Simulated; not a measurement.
# Cl8Pa2, a composed functional: a self-consistent calculation at fixed positions

Program: an electronic-structure code (development build), plane waves with its own PAW datasets. The cell is a known structure type with other elements put in, at an estimated volume. It was generated, and needn't be a real material.

## Input

Lengths are in Å, energies in eV and positions fractional. Keys for the starting density, mixing and convergence are left out.

```yaml
crystal:
  lattice:
    - [-4.184232, 4.184232, 3.773111]
    - [4.184232, -4.184232, 3.773111]
    - [4.184232, 4.184232, -3.773111]
  atoms:
    - { symbol: Cl, position: [0.361, 0.804, 0.557] }
    - { symbol: Cl, position: [0.804, 0.747, 0.443] }
    - { symbol: Cl, position: [0.747, 0.804, 0.943] }
    - { symbol: Cl, position: [0.804, 0.361, 0.057] }
    - { symbol: Cl, position: [0.639, 0.196, 0.443] }
    - { symbol: Cl, position: [0.196, 0.639, 0.943] }
    - { symbol: Cl, position: [0.253, 0.196, 0.057] }
    - { symbol: Cl, position: [0.196, 0.253, 0.557] }
    - { symbol: Pa, position: [0.125, 0.875, 0.25] }
    - { symbol: Pa, position: [0.875, 0.125, 0.75] }
kpoints:
  mp_grid: { grid: [2, 2, 2], shift: [0, 0, 0] }
magnetization:
  spin_polarized: false
scf:
  occupations: { method: fermi_dirac }
hamiltonian:
  pseudopotentials: { kind: paw }
  xc:
    exchange: pbe
    correlation: pbe
    exx: { coeff: 0.138, omega: 0.166 }
basis:
  ecutwfc: 420
```

## Result

The hybrid ran on the mesh above. Its free energy and density were then corrected to a 3×3×3 mesh, by adding the change that a PBE run showed between the two meshes.

- Free energy: -35953.8167 eV per cell, -3595.3817 eV per atom (its zero depends on the PAW datasets)
- Valence electrons: 82
- k-points at the start of the run: 4
- Spin: not polarised

Electrons near each atom are the smooth valence density's integral over a sphere (radii in Å: Cl 1.28, Pa 1.40). The spheres may overlap, only waves up to 11 Å⁻¹ are summed, and the values aren't ionic charges.

| Atom | Electrons |
|---|---|
| Cl 1 | 6.28 |
| Cl 2 | 6.28 |
| Cl 3 | 6.28 |
| Cl 4 | 6.28 |
| Cl 5 | 6.28 |
| Cl 6 | 6.28 |
| Cl 7 | 6.28 |
| Cl 8 | 6.28 |
| Pa 9 | 9.62 |
| Pa 10 | 9.62 |

Long-wave Fourier components of the smooth valence density, as its integral over the cell times exp(-iG·r), in electrons:

| h k l | d, Å | Re | Im |
|---|---|---|---|
| 0 1 0 | 5.604 | 13.0 | 0.00 |
| 0 1 -1 | 5.604 | -13.0 | 0.00 |
| 1 0 0 | 5.604 | 13.0 | 0.00 |
| 1 0 -1 | 5.604 | 13.0 | 0.00 |
| 1 -1 1 | 4.184 | -19.1 | 0.00 |
| 1 -1 -1 | 4.184 | 19.1 | 0.00 |
| 0 1 1 | 3.353 | -1.54 | 0.00 |
| 0 1 -2 | 3.353 | 1.54 | 0.00 |
| 1 0 1 | 3.353 | 1.54 | 0.00 |
| 1 0 -2 | 3.353 | 1.54 | 0.00 |
| 1 -2 0 | 3.353 | 1.54 | 0.00 |
| 1 -2 1 | 3.353 | 1.54 | 0.00 |
| 2 -1 0 | 3.353 | 1.54 | 0.00 |
| 2 -1 -1 | 3.353 | -1.54 | 0.00 |

This state isn't known to be the ground state.
